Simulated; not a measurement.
# WOs, PBE: a self-consistent calculation at fixed positions

Program: an electronic-structure code (development build), plane waves with its own PAW datasets. The cell is a known structure type with other elements put in, then strained and with its atoms displaced. It was generated, and needn't be a real material.

## Input

Lengths are in Å, energies in eV and positions fractional. Keys for the starting density, mixing and convergence are left out.

```yaml
crystal:
  lattice:
    - [3.125601, 0.008392, 0.019982]
    - [0.008392, 3.118485, -0.009221]
    - [0.019982, -0.009221, 3.09452]
  atoms:
    - { symbol: W, position: [0.544983, 0.468018, 0.479593] }
    - { symbol: Os, position: [0.000155, 0.006631, 0.991849] }
kpoints:
  mp_grid: { grid: [6, 6, 6], shift: [0.5, 0.0, 0.5] }
magnetization:
  spin_polarized: false
scf:
  occupations: { method: fermi_dirac }
  lower_state_search: "off"
hamiltonian:
  pseudopotentials: { kind: paw }
  xc: pbe
basis:
  ecutwfc: 420
```

## Result

- Free energy: -21768.4821 eV per cell, -10884.2411 eV per atom (its zero depends on the PAW datasets)
- Energy extrapolated to zero smearing: -21768.4408 eV per cell
- Valence electrons: 30
- k-points at the start of the run: 108
- Spin: not polarised

Electrons near each atom are the smooth valence density's integral over a sphere (radii in Å: W 1.40, Os 1.40). The spheres may overlap, only waves up to 11 Å⁻¹ are summed, and the values aren't ionic charges.

| Atom | Electrons |
|---|---|
| W 1 | 12.75 |
| Os 2 | 15.16 |

Long-wave Fourier components of the smooth valence density, as its integral over the cell times exp(-iG·r), in electrons:

| h k l | d, Å | Re | Im |
|---|---|---|---|
| 1 0 0 | 3.125 | 2.09 | 2.20 |
| 0 1 0 | 3.118 | 1.92 | -1.98 |
| 0 0 1 | 3.094 | 1.82 | -0.51 |
| 1 1 0 | 2.213 | 10.7 | -0.64 |
| 1 0 1 | 2.213 | 10.7 | -0.42 |
| 0 1 -1 | 2.203 | 10.6 | -0.22 |
| 1 -1 0 | 2.201 | 10.1 | -1.91 |
| 0 1 1 | 2.190 | 10.3 | 1.54 |
| 1 0 -1 | 2.185 | 10.1 | -2.14 |
| 1 -1 1 | 1.805 | 1.17 | 1.45 |
| 1 1 1 | 1.804 | 1.01 | -0.11 |
| 1 1 -1 | 1.796 | 1.05 | 0.26 |
| 1 -1 -1 | 1.783 | 1.52 | 1.68 |
| 2 0 0 | 1.563 | 4.58 | -1.09 |

This state isn't known to be the ground state.
